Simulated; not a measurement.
# LuH2, ωPBEh: a self-consistent calculation at fixed positions

Program: an electronic-structure code (development build), plane waves with its own PAW datasets. The cell is strained, with displaced atoms. It was generated, and needn't be a real material.

## Input

Lengths are in Å, energies in eV and positions fractional. Keys for the starting density, mixing and convergence are left out.

```yaml
crystal:
  lattice:
    - [0.063274, 2.598119, 2.567142]
    - [2.51517, 0.072436, 2.557979]
    - [2.543704, 2.61749, 0.043903]
  atoms:
    - { symbol: Lu, position: [0.934641, 0.087255, 0.909017] }
    - { symbol: H, position: [0.185121, 0.309452, 0.31003] }
    - { symbol: H, position: [0.718085, 0.699826, 0.759495] }
kpoints:
  mp_grid: { grid: [4, 4, 4], shift: [0, 0, 0] }
magnetization:
  spin_polarized: false
scf:
  occupations: { method: fermi_dirac }
hamiltonian:
  pseudopotentials: { kind: paw }
  xc: wpbeh
basis:
  ecutwfc: 420
```

## Result

The hybrid ran on the mesh above. Its free energy and density were then corrected to a 6×6×6 mesh, by adding the change that a PBE run showed between the two meshes.

- Free energy: -14755.8687 eV per cell, -4918.6229 eV per atom (its zero depends on the PAW datasets)
- Valence electrons: 27
- k-points at the start of the run: 36
- Spin: not polarised

Electrons near each atom are the smooth valence density's integral over a sphere (radii in Å: Lu 1.40, H 0.66). The spheres may overlap, only waves up to 11 Å⁻¹ are summed, and the values aren't ionic charges.

| Atom | Electrons |
|---|---|
| Lu 1 | 23.05 |
| H 2 | 0.75 |
| H 3 | 0.75 |

Long-wave Fourier components of the smooth valence density, as its integral over the cell times exp(-iG·r), in electrons:

| h k l | d, Å | Re | Im |
|---|---|---|---|
| 1 1 1 | 2.997 | 16.2 | 7.26 |
| 0 0 1 | 2.930 | 14.0 | 9.17 |
| 1 0 0 | 2.899 | 15.5 | 6.75 |
| 0 1 0 | 2.886 | 13.8 | -8.69 |
| 1 0 1 | 2.570 | 7.31 | 12.9 |
| 1 1 0 | 2.540 | 14.1 | -2.48 |
| 0 1 1 | 2.496 | 14.1 | 0.65 |
| 2 1 1 | 1.825 | 8.36 | 8.84 |
| 1 1 2 | 1.824 | 6.85 | 9.49 |
| 1 2 1 | 1.792 | 11.7 | -1.23 |
| 0 1 -1 | 1.788 | 5.67 | -9.79 |
| 1 0 -1 | 1.769 | 11.5 | -1.34 |
| 1 -1 0 | 1.759 | 6.96 | 9.12 |
| 2 1 2 | 1.571 | 1.18 | 9.10 |

This state isn't known to be the ground state.
